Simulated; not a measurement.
# C2V6W2, PBE: a self-consistent calculation at fixed positions

Program: an electronic-structure code (development build), plane waves with its own PAW datasets. The cell is a known structure type with other elements put in, at an estimated volume. It was generated, and needn't be a real material.

## Input

Lengths are in Å, energies in eV and positions fractional. Keys for the starting density, mixing and convergence are left out.

```yaml
crystal:
  lattice:
    - [3.085151, 0.0, 0.0]
    - [1.542575, -5.000548, 0.0]
    - [0.0, 0.0, -7.593534]
  atoms:
    - { symbol: C, position: [0.5, 0.0, 0.0] }
    - { symbol: C, position: [0.5, 0.0, 0.5] }
    - { symbol: V, position: [0.1283, 0.7434, 0.948] }
    - { symbol: V, position: [0.8717, 0.2566, 0.448] }
    - { symbol: V, position: [0.8717, 0.2566, 0.052] }
    - { symbol: V, position: [0.1283, 0.7434, 0.552] }
    - { symbol: W, position: [0.756, 0.488, 0.75] }
    - { symbol: W, position: [0.244, 0.512, 0.25] }
    - { symbol: V, position: [0.452, 0.096, 0.75] }
    - { symbol: V, position: [0.548, 0.904, 0.25] }
kpoints:
  mp_grid: { grid: [6, 4, 3], shift: [0.5, 0.0, 0.5] }
magnetization:
  spin_polarized: false
scf:
  occupations: { method: fermi_dirac }
  lower_state_search: "off"
hamiltonian:
  pseudopotentials: { kind: paw }
  xc: pbe
basis:
  ecutwfc: 420
```

## Result

- Free energy: -38745.3366 eV per cell, -3874.5337 eV per atom (its zero depends on the PAW datasets)
- Energy extrapolated to zero smearing: -38745.1875 eV per cell
- Valence electrons: 114
- k-points at the start of the run: 24
- Spin: not polarised

Electrons near each atom are the smooth valence density's integral over a sphere (radii in Å: C 1.06, V 1.40, W 1.40). The spheres may overlap, only waves up to 11 Å⁻¹ are summed, and the values aren't ionic charges.

| Atom | Electrons |
|---|---|
| C 1 | 4.19 |
| C 2 | 4.19 |
| V 3 | 12.94 |
| V 4 | 12.94 |
| V 5 | 12.94 |
| V 6 | 12.94 |
| W 7 | 13.01 |
| W 8 | 13.01 |
| V 9 | 13.04 |
| V 10 | 13.04 |

Long-wave Fourier components of the smooth valence density, as its integral over the cell times exp(-iG·r), in electrons:

| h k l | d, Å | Re | Im |
|---|---|---|---|
| 0 1 0 | 5.000 | 0.92 | 0.00 |
| 0 1 1 | 4.176 | 0.03 | 0.00 |
| 0 1 -1 | 4.176 | -0.03 | 0.00 |
| 0 0 2 | 3.797 | -1.34 | 0.00 |
| 0 1 2 | 3.024 | 4.70 | 0.00 |
| 0 1 -2 | 3.024 | 4.70 | 0.00 |
| 1 1 0 | 2.948 | 3.04 | 0.00 |
| 1 0 0 | 2.948 | 3.03 | 0.00 |
| 1 1 1 | 2.748 | 1.37 | 0.00 |
| 1 1 -1 | 2.748 | -1.37 | 0.00 |
| 1 0 1 | 2.748 | -1.37 | 0.00 |
| 1 0 -1 | 2.748 | 1.37 | 0.00 |
| 0 2 0 | 2.500 | -8.26 | 0.00 |
| 0 2 1 | 2.375 | 11.9 | 0.00 |

This state isn't known to be the ground state.
